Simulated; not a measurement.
# Sr2Pd2Sn6, r2SCAN: a self-consistent calculation at fixed positions

Program: an electronic-structure code (development build), plane waves with its own PAW datasets. The cell is strained, with displaced atoms. It was generated, and needn't be a real material.

## Input

Lengths are in Å, energies in eV and positions fractional. Keys for the starting density, mixing and convergence are left out.

```yaml
crystal:
  lattice:
    - [-2.302527, 2.293508, 5.463315]
    - [4.87923, 0.065292, 0.089096]
    - [2.433112, 7.714507, -5.76334]
  atoms:
    - { symbol: Sr, position: [0.011786, 0.963175, 0.999453] }
    - { symbol: Sr, position: [0.482362, 0.000798, 0.495305] }
    - { symbol: Pd, position: [0.476792, 0.611317, 0.185536] }
    - { symbol: Pd, position: [0.966534, 0.614003, 0.674565] }
    - { symbol: Sn, position: [0.112287, 0.247517, 0.612206] }
    - { symbol: Sn, position: [0.616569, 0.25185, 0.119992] }
    - { symbol: Sn, position: [0.360112, 0.739243, 0.871967] }
    - { symbol: Sn, position: [0.880691, 0.737964, 0.374803] }
    - { symbol: Sn, position: [0.13426, 0.418808, 0.295563] }
    - { symbol: Sn, position: [0.63488, 0.426418, 0.800559] }
kpoints:
  mp_grid: { grid: [3, 4, 2], shift: [0.5, 0.0, 0.5] }
magnetization:
  spin_polarized: false
scf:
  occupations: { method: fermi_dirac, width: 0.0117 }
  lower_state_search: "off"
hamiltonian:
  pseudopotentials: { kind: paw }
  xc: r2scan
basis:
  ecutwfc: 500
```

## Result

- Free energy: -57318.9773 eV per cell, -5731.8977 eV per atom (its zero depends on the PAW datasets)
- Energy extrapolated to zero smearing: -57318.9768 eV per cell
- Valence electrons: 140
- k-points at the start of the run: 12
- Spin: not polarised

Electrons near each atom are the smooth valence density's integral over a sphere (radii in Å: Sr 1.40, Pd 1.40, Sn 1.40). The spheres may overlap, only waves up to 11 Å⁻¹ are summed, and the values aren't ionic charges.

| Atom | Electrons |
|---|---|
| Sr 1 | 7.97 |
| Sr 2 | 7.97 |
| Pd 3 | 17.45 |
| Pd 4 | 17.44 |
| Sn 5 | 12.26 |
| Sn 6 | 12.26 |
| Sn 7 | 12.22 |
| Sn 8 | 12.25 |
| Sn 9 | 12.33 |
| Sn 10 | 12.28 |

Long-wave Fourier components of the smooth valence density, as its integral over the cell times exp(-iG·r), in electrons:

| h k l | d, Å | Re | Im |
|---|---|---|---|
| 0 0 1 | 9.336 | -1.27 | -1.17 |
| 1 0 0 | 5.792 | 1.18 | -1.20 |
| 1 0 -1 | 5.572 | -27.7 | -11.2 |
| 0 0 2 | 4.668 | -21.4 | -10.0 |
| 0 1 0 | 4.530 | -29.9 | 10.6 |
| 1 0 1 | 4.456 | -25.2 | 15.6 |
| 1 -1 -1 | 4.405 | -16.9 | 14.1 |
| 0 1 1 | 4.352 | -0.93 | 1.48 |
| 1 -1 0 | 4.206 | 0.06 | -4.25 |
| 1 0 -2 | 4.168 | 0.60 | -0.67 |
| 0 1 -1 | 3.847 | 0.79 | 0.56 |
| 1 -1 -2 | 3.794 | -0.92 | -2.31 |
| 0 1 2 | 3.539 | 18.0 | 0.07 |
| 1 -1 1 | 3.441 | 17.0 | -9.80 |

This state isn't known to be the ground state.
